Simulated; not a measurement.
# AuCrS2, PBE: a self-consistent calculation at fixed positions

Program: an electronic-structure code (development build), plane waves with its own PAW datasets. The cell is strained, with displaced atoms. It was generated, and needn't be a real material.

## Input

Lengths are in Å, energies in eV and positions fractional. Keys for the starting density, mixing and convergence are left out.

```yaml
crystal:
  lattice:
    - [1.827741, 3.046572, -0.041306]
    - [-1.792359, 3.026144, 0.015421]
    - [-1.920698, 0.971198, 7.338154]
  atoms:
    - { symbol: Au, position: [0.879414, 0.433481, 0.516037] }
    - { symbol: Cr, position: [0.223905, 0.420562, 0.008212] }
    - { symbol: S, position: [0.048748, 0.029615, 0.86695] }
    - { symbol: S, position: [0.6197, 0.652326, 0.135894] }
kpoints:
  mp_grid: { grid: [6, 6, 3], shift: [0.5, 0.0, 0.0] }
magnetization:
  spin_polarized: false
scf:
  occupations: { method: fermi_dirac }
  lower_state_search: "off"
hamiltonian:
  pseudopotentials: { kind: paw }
  xc: pbe
basis:
  ecutwfc: 420
```

## Result

- Free energy: -18330.0054 eV per cell, -4582.5014 eV per atom (its zero depends on the PAW datasets)
- Energy extrapolated to zero smearing: -18329.9408 eV per cell
- Valence electrons: 45
- k-points at the start of the run: 54
- Spin: not polarised

Electrons near each atom are the smooth valence density's integral over a sphere (radii in Å: Au 1.40, Cr 1.40, S 1.32). The spheres may overlap, only waves up to 11 Å⁻¹ are summed, and the values aren't ionic charges.

| Atom | Electrons |
|---|---|
| Au 1 | 17.57 |
| Cr 2 | 14.42 |
| S 3 | 5.81 |
| S 4 | 5.57 |

Long-wave Fourier components of the smooth valence density, as its integral over the cell times exp(-iG·r), in electrons:

| h k l | d, Å | Re | Im |
|---|---|---|---|
| 0 0 1 | 7.311 | 2.45 | 1.02 |
| 0 0 2 | 3.656 | 23.0 | -3.80 |
| 1 0 0 | 3.079 | 10.9 | -0.21 |
| 0 1 1 | 3.073 | 5.45 | 3.91 |
| 1 0 -1 | 3.030 | -7.16 | -20.9 |
| 1 1 0 | 3.011 | -8.38 | -7.18 |
| 0 1 0 | 2.959 | -17.7 | -7.47 |
| 1 1 1 | 2.920 | 0.37 | 17.1 |
| 0 1 2 | 2.721 | -16.4 | -2.48 |
| 1 0 1 | 2.678 | -5.38 | -11.9 |
| 1 1 -1 | 2.665 | -0.81 | 13.0 |
| 1 0 -2 | 2.583 | 6.17 | -3.27 |
| 0 1 -1 | 2.501 | 0.69 | -0.63 |
| 1 1 2 | 2.487 | -10.7 | 0.96 |

This state isn't known to be the ground state.
